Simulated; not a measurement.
# Nd4Ge4Mg2, PBE: a self-consistent calculation at fixed positions

Program: an electronic-structure code (development build), plane waves with its own PAW datasets. The cell is a known structure type with other elements put in, then strained and with its atoms displaced. It was generated, and needn't be a real material.

## Input

Lengths are in Å, energies in eV and positions fractional. Keys for the starting density, mixing and convergence are left out.

```yaml
crystal:
  lattice:
    - [7.151909, -0.079628, 0.060169]
    - [-0.079628, 7.043132, 0.039746]
    - [0.036784, 0.024298, 4.300272]
  atoms:
    - { symbol: Nd, position: [0.17338, 0.683618, 0.501909] }
    - { symbol: Nd, position: [0.325005, 0.185612, 0.501592] }
    - { symbol: Nd, position: [0.82476, 0.327337, 0.49561] }
    - { symbol: Nd, position: [0.687249, 0.827348, 0.513737] }
    - { symbol: Ge, position: [0.63479, 0.12869, 0.001059] }
    - { symbol: Ge, position: [0.856306, 0.636921, 0.005384] }
    - { symbol: Ge, position: [0.377684, 0.873508, 0.991227] }
    - { symbol: Ge, position: [0.12071, 0.377201, 0.995164] }
    - { symbol: Mg, position: [0.001434, 0.995935, 0.00956] }
    - { symbol: Mg, position: [0.491348, 0.489398, 0.003368] }
kpoints:
  mp_grid: { grid: [3, 3, 4], shift: [0.0, 0.5, 0.0] }
magnetization:
  spin_polarized: false
scf:
  occupations: { method: fermi_dirac }
  lower_state_search: "off"
hamiltonian:
  pseudopotentials: { kind: paw }
  xc: pbe
basis:
  ecutwfc: 420
```

## Result

- Free energy: -50351.6458 eV per cell, -5035.1646 eV per atom (its zero depends on the PAW datasets)
- Energy extrapolated to zero smearing: -50350.5078 eV per cell
- Valence electrons: 132
- k-points at the start of the run: 19
- Spin: not polarised

Electrons near each atom are the smooth valence density's integral over a sphere (radii in Å: Nd 1.40, Ge 1.40, Mg 1.40). The spheres may overlap, only waves up to 11 Å⁻¹ are summed, and the values aren't ionic charges.

| Atom | Electrons |
|---|---|
| Nd 1 | 11.62 |
| Nd 2 | 11.61 |
| Nd 3 | 11.63 |
| Nd 4 | 11.64 |
| Ge 5 | 13.18 |
| Ge 6 | 13.17 |
| Ge 7 | 13.14 |
| Ge 8 | 13.15 |
| Mg 9 | 9.02 |
| Mg 10 | 9.01 |

Long-wave Fourier components of the smooth valence density, as its integral over the cell times exp(-iG·r), in electrons:

| h k l | d, Å | Re | Im |
|---|---|---|---|
| 1 0 0 | 7.150 | 0.48 | 1.85 |
| 0 1 0 | 7.042 | 0.17 | 0.23 |
| 1 -1 0 | 5.074 | -12.7 | -0.20 |
| 1 1 0 | 4.961 | -14.2 | 1.73 |
| 0 0 1 | 4.300 | 24.9 | 0.62 |
| 1 0 1 | 3.713 | -0.36 | -0.18 |
| 0 1 1 | 3.689 | -0.47 | 0.78 |
| 1 0 -1 | 3.657 | -1.70 | 1.90 |
| 0 1 -1 | 3.651 | 1.15 | -0.21 |
| 2 0 0 | 3.575 | -7.16 | 1.18 |
| 0 2 0 | 3.521 | -6.38 | 3.01 |
| 1 -1 1 | 3.287 | 0.07 | 0.48 |
| 1 1 1 | 3.282 | 1.21 | -1.81 |
| 1 -1 -1 | 3.274 | 2.29 | 1.69 |

This state isn't known to be the ground state.
